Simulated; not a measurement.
# Mn2As2Zn, a composed functional: a self-consistent calculation at fixed positions

Program: an electronic-structure code (development build), plane waves with its own PAW datasets. The cell is strained, with displaced atoms. It was generated, and needn't be a real material.

## Input

Lengths are in Å, energies in eV and positions fractional. Keys for the starting density, mixing and convergence are left out.

```yaml
crystal:
  lattice:
    - [4.301306, 0.042782, 0.101905]
    - [-2.113603, 3.577073, -0.025073]
    - [0.163386, 0.047912, 6.889713]
  atoms:
    - { symbol: Mn, position: [0.372569, 0.713047, 0.381294], spin: 4.5 }
    - { symbol: Mn, position: [0.736465, 0.414334, 0.61952], spin: 4.5 }
    - { symbol: As, position: [0.335918, 0.64829, 0.775485], spin: 0.0 }
    - { symbol: As, position: [0.70115, 0.359753, 0.237834], spin: 0.0 }
    - { symbol: Zn, position: [0.064008, 0.979231, 0.979706], spin: 0.0 }
kpoints:
  mp_grid: { grid: [5, 5, 3], shift: [0, 0, 0] }
magnetization:
  spin_polarized: true
scf:
  occupations: { method: gaussian, width: 0.0315 }
hamiltonian:
  pseudopotentials: { kind: paw }
  xc: { exchange: pbesol, correlation: pbesol, exx: { coeff: 0.326 } }
basis:
  ecutwfc: 420
```

## Result

- Free energy: -20715.6985 eV per cell, -4143.1397 eV per atom (its zero depends on the PAW datasets)
- Energy extrapolated to zero smearing: -20715.6984 eV per cell
- Valence electrons: 72
- k-points at the start of the run: 38
- Spin: collinear
- Total spin moment of the cell: about 0.1 μB

Electrons near each atom are the smooth valence density's integral over a sphere (radii in Å: Mn 1.40, As 1.40, Zn 1.40). The spheres may overlap, only waves up to 11 Å⁻¹ are summed, and the values aren't ionic charges. The spin moments are the program's own, from other spheres that don't overlap.

| Atom | Electrons | Spin moment, μB |
|---|---|---|
| Mn 1 | 13.98 | -4.35 |
| Mn 2 | 13.97 | 4.36 |
| As 3 | 14.19 | 0.02 |
| As 4 | 14.16 | 0.01 |
| Zn 5 | 10.84 | 0.01 |

Long-wave Fourier components of the smooth valence density, as its integral over the cell times exp(-iG·r), in electrons:

| h k l | d, Å | Re | Im |
|---|---|---|---|
| 0 0 1 | 6.883 | -5.95 | 1.28 |
| 1 0 0 | 3.722 | -9.77 | 0.64 |
| 1 -1 0 | 3.658 | -13.7 | -4.36 |
| 0 1 0 | 3.598 | -17.2 | 6.75 |
| 0 0 2 | 3.442 | -11.0 | 4.10 |
| 1 0 1 | 3.341 | 20.4 | -2.97 |
| 1 -1 1 | 3.276 | 8.78 | 0.30 |
| 1 0 -1 | 3.210 | 5.97 | -9.51 |
| 0 1 1 | 3.206 | 9.75 | -4.79 |
| 1 -1 -1 | 3.186 | 19.1 | -6.48 |
| 0 1 -1 | 3.171 | 21.3 | 1.25 |
| 1 0 2 | 2.589 | 33.8 | -8.92 |
| 1 -1 2 | 2.549 | -5.10 | -3.76 |
| 0 1 2 | 2.504 | 0.01 | 8.22 |

This state isn't known to be the ground state.
